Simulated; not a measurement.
# GdB2Co2, PBE0: a self-consistent calculation at fixed positions

Program: an electronic-structure code (development build), plane waves with its own PAW datasets. The cell matches entry 1510993 of the Crystallography Open Database, at 0.990 times its volume per atom.

## Input

Lengths are in Å, energies in eV and positions fractional. Keys for the starting density, mixing and convergence are left out.

```yaml
crystal:
  lattice:
    - [0.0, 3.560551, 0.0]
    - [3.560551, 0.0, 0.0]
    - [1.780275, 1.780275, -4.75338]
  atoms:
    - { symbol: Gd, position: [0.0, 0.0, 0.0], spin: 7.0 }
    - { symbol: B, position: [0.375, 0.375, 0.25] }
    - { symbol: B, position: [0.625, 0.625, 0.75] }
    - { symbol: Co, position: [0.75, 0.25, 0.5], spin: 3.0 }
    - { symbol: Co, position: [0.25, 0.75, 0.5], spin: 3.0 }
kpoints:
  mp_grid: { grid: [5, 5, 4], shift: [0, 0, 0] }
magnetization:
  spin_polarized: true
scf:
  occupations: { method: fermi_dirac, width: 0.0244 }
hamiltonian:
  pseudopotentials: { kind: paw }
  xc: pbe0
basis:
  ecutwfc: 420
```

## Result

- Free energy: -19894.7598 eV per cell, -3978.9520 eV per atom (its zero depends on the PAW datasets)
- Energy extrapolated to zero smearing: -19894.7597 eV per cell
- Valence electrons: 58
- k-points at the start of the run: 33
- Spin: collinear
- Total spin moment of the cell: about 9.7 μB

Electrons near each atom are the smooth valence density's integral over a sphere (radii in Å: Gd 1.40, B 1.15, Co 1.39). The spheres may overlap, only waves up to 11 Å⁻¹ are summed, and the values aren't ionic charges. The spin moments are the program's own, from other spheres that don't overlap.

| Atom | Electrons | Spin moment, μB |
|---|---|---|
| Gd 1 | 15.76 | 7.02 |
| B 2 | 2.83 | -0.21 |
| B 3 | 2.83 | -0.21 |
| Co 4 | 17.17 | 1.57 |
| Co 5 | 17.18 | 1.60 |

Long-wave Fourier components of the smooth valence density, as its integral over the cell times exp(-iG·r), in electrons:

| h k l | d, Å | Re | Im |
|---|---|---|---|
| 0 0 1 | 4.753 | -15.8 | 0.00 |
| 0 1 0 | 3.334 | 9.06 | 0.01 |
| 0 1 1 | 3.334 | 9.06 | -0.01 |
| 1 0 0 | 3.334 | 9.06 | -0.01 |
| 1 0 1 | 3.334 | 9.06 | 0.01 |
| 1 1 1 | 2.518 | -12.0 | 0.00 |
| 1 -1 0 | 2.518 | -12.0 | 0.00 |
| 0 0 2 | 2.377 | 28.2 | 0.00 |
| 0 1 2 | 2.367 | 9.35 | -0.02 |
| 0 1 -1 | 2.367 | 9.35 | 0.01 |
| 1 0 2 | 2.367 | 9.35 | 0.02 |
| 1 0 -1 | 2.367 | 9.35 | -0.01 |
| 1 1 0 | 2.225 | 28.3 | 0.00 |
| 1 1 2 | 2.225 | 28.3 | 0.00 |

This state isn't known to be the ground state.
